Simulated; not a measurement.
# Sm8Cl4, r2SCAN: a self-consistent calculation at fixed positions

Program: an electronic-structure code (development build), plane waves with its own PAW datasets. The cell is a stack of two films. It was generated, and needn't be a real material.

## Input

Lengths are in Å, energies in eV and positions fractional. Keys for the starting density, mixing and convergence are left out.

```yaml
crystal:
  lattice:
    - [10.364451, -0.014494, -0.061076]
    - [-0.273214, 4.041206, 0.009486]
    - [-0.056106, 0.018358, 9.392867]
  atoms:
    - { symbol: Sm, position: [0.518042, 0.73786, 0.200508] }
    - { symbol: Sm, position: [0.44321, 0.209343, 0.540445] }
    - { symbol: Sm, position: [0.007151, 0.494315, 0.263067] }
    - { symbol: Sm, position: [0.944885, 0.962901, 0.596275] }
    - { symbol: Sm, position: [0.263241, 0.115708, 0.232221] }
    - { symbol: Sm, position: [0.192782, 0.598358, 0.560663] }
    - { symbol: Sm, position: [0.794651, 0.88597, 0.067246] }
    - { symbol: Sm, position: [0.731973, 0.36786, 0.402757] }
    - { symbol: Cl, position: [0.10435, 0.549163, 0.83216] }
    - { symbol: Cl, position: [0.606175, 0.778097, 0.832143] }
    - { symbol: Cl, position: [0.30709, 0.258152, 0.837479] }
    - { symbol: Cl, position: [0.805683, 0.049676, 0.834567] }
kpoints:
  mp_grid: { grid: [2, 5, 2], shift: [0.0, 0.0, 0.0] }
magnetization:
  spin_polarized: false
scf:
  occupations: { method: fermi_dirac, width: 0.065 }
  lower_state_search: standard
hamiltonian:
  pseudopotentials: { kind: paw }
  xc: r2scan
basis:
  ecutwfc: 500
```

## Result

- Free energy: -70361.7184 eV per cell, -5863.4765 eV per atom (its zero depends on the PAW datasets)
- Energy extrapolated to zero smearing: -70361.4827 eV per cell
- Valence electrons: 156
- k-points at the start of the run: 12
- Spin: not polarised

Electrons near each atom are the smooth valence density's integral over a sphere (radii in Å: Sm 1.40, Cl 1.28). The spheres may overlap, only waves up to 11 Å⁻¹ are summed, and the values aren't ionic charges.

| Atom | Electrons |
|---|---|
| Sm 1 | 13.75 |
| Sm 2 | 13.70 |
| Sm 3 | 13.80 |
| Sm 4 | 13.72 |
| Sm 5 | 13.76 |
| Sm 6 | 13.79 |
| Sm 7 | 13.89 |
| Sm 8 | 13.77 |
| Cl 9 | 6.23 |
| Cl 10 | 6.27 |
| Cl 11 | 6.20 |
| Cl 12 | 6.52 |

Long-wave Fourier components of the smooth valence density, as its integral over the cell times exp(-iG·r), in electrons:

| h k l | d, Å | Re | Im |
|---|---|---|---|
| 1 0 0 | 10.339 | 6.58 | 1.21 |
| 0 0 1 | 9.392 | -20.7 | -17.8 |
| 1 0 -1 | 6.992 | -7.47 | 7.03 |
| 1 0 1 | 6.912 | 0.40 | 18.4 |
| 2 0 0 | 5.170 | -6.47 | 6.35 |
| 0 0 2 | 4.696 | -8.66 | -10.9 |
| 2 0 -1 | 4.551 | -8.31 | 0.11 |
| 2 0 1 | 4.507 | -9.94 | -1.30 |
| 1 0 -2 | 4.295 | 7.53 | 14.2 |
| 1 0 2 | 4.257 | -11.4 | 8.78 |
| 0 1 0 | 4.041 | 2.30 | 0.57 |
| 1 -1 0 | 3.855 | 5.01 | 6.09 |
| 0 1 1 | 3.717 | 11.5 | 24.6 |
| 0 1 -1 | 3.707 | 11.7 | 8.90 |

This state isn't known to be the ground state.
